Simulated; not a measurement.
# Ho2Ta2O8, PBE: a self-consistent calculation at fixed positions

Program: an electronic-structure code (development build), plane waves with its own PAW datasets. The cell is strained, with displaced atoms. It was generated, and needn't be a real material.

## Input

Lengths are in Å, energies in eV and positions fractional. Keys for the starting density, mixing and convergence are left out.

```yaml
crystal:
  lattice:
    - [5.047087, 0.102174, 0.022561]
    - [0.108985, 5.624447, -0.047792]
    - [-0.566366, -0.058088, 5.512569]
  atoms:
    - { symbol: Ho, position: [0.510989, 0.730811, 0.239128] }
    - { symbol: Ho, position: [0.504189, 0.26968, 0.751968] }
    - { symbol: Ta, position: [0.005354, 0.200195, 0.260252] }
    - { symbol: Ta, position: [0.998384, 0.801724, 0.74769] }
    - { symbol: O, position: [0.257874, 0.432248, 0.390921] }
    - { symbol: O, position: [0.746773, 0.425929, 0.099005] }
    - { symbol: O, position: [0.732726, 0.584659, 0.593119] }
    - { symbol: O, position: [0.236219, 0.571911, 0.901499] }
    - { symbol: O, position: [0.226034, 0.071356, 0.007742] }
    - { symbol: O, position: [0.777804, 0.059848, 0.498834] }
    - { symbol: O, position: [0.778036, 0.936034, 0.993636] }
    - { symbol: O, position: [0.24497, 0.948473, 0.512653] }
kpoints:
  mp_grid: { grid: [4, 3, 3], shift: [0.0, 0.5, 0.5] }
magnetization:
  spin_polarized: false
scf:
  occupations: { method: methfessel_paxton, width: 0.2914 }
  lower_state_search: "off"
hamiltonian:
  pseudopotentials: { kind: paw }
  xc: pbe
basis:
  ecutwfc: 420
```

## Result

- Free energy: -47053.0015 eV per cell, -3921.0835 eV per atom (its zero depends on the PAW datasets)
- Energy extrapolated to zero smearing: -47052.8311 eV per cell
- Valence electrons: 116
- k-points at the start of the run: 19
- Spin: not polarised

Electrons near each atom are the smooth valence density's integral over a sphere (radii in Å: Ho 1.40, Ta 1.40, O 0.95). The spheres may overlap, only waves up to 11 Å⁻¹ are summed, and the values aren't ionic charges.

| Atom | Electrons |
|---|---|
| Ho 1 | 18.90 |
| Ho 2 | 18.85 |
| Ta 3 | 11.58 |
| Ta 4 | 11.62 |
| O 5 | 5.69 |
| O 6 | 5.73 |
| O 7 | 5.70 |
| O 8 | 5.74 |
| O 9 | 5.72 |
| O 10 | 5.74 |
| O 11 | 5.74 |
| O 12 | 5.70 |

Long-wave Fourier components of the smooth valence density, as its integral over the cell times exp(-iG·r), in electrons:

| h k l | d, Å | Re | Im |
|---|---|---|---|
| 0 1 0 | 5.620 | 2.67 | -0.08 |
| 0 0 1 | 5.514 | 0.75 | -0.05 |
| 1 0 0 | 5.020 | -13.0 | 1.30 |
| 0 1 -1 | 3.970 | -10.6 | -0.17 |
| 1 0 -1 | 3.906 | -0.50 | -0.29 |
| 0 1 1 | 3.903 | 8.88 | 1.60 |
| 1 1 0 | 3.816 | 9.77 | -0.24 |
| 1 -1 0 | 3.676 | 13.2 | 0.14 |
| 1 0 1 | 3.545 | -0.09 | -0.01 |
| 1 1 -1 | 3.272 | 41.1 | -1.08 |
| 1 -1 -1 | 3.147 | -40.3 | 1.61 |
| 1 1 1 | 3.020 | -39.6 | 1.82 |
| 1 -1 1 | 2.977 | 38.3 | -1.32 |
| 0 2 0 | 2.810 | -12.1 | -0.87 |

This state isn't known to be the ground state.
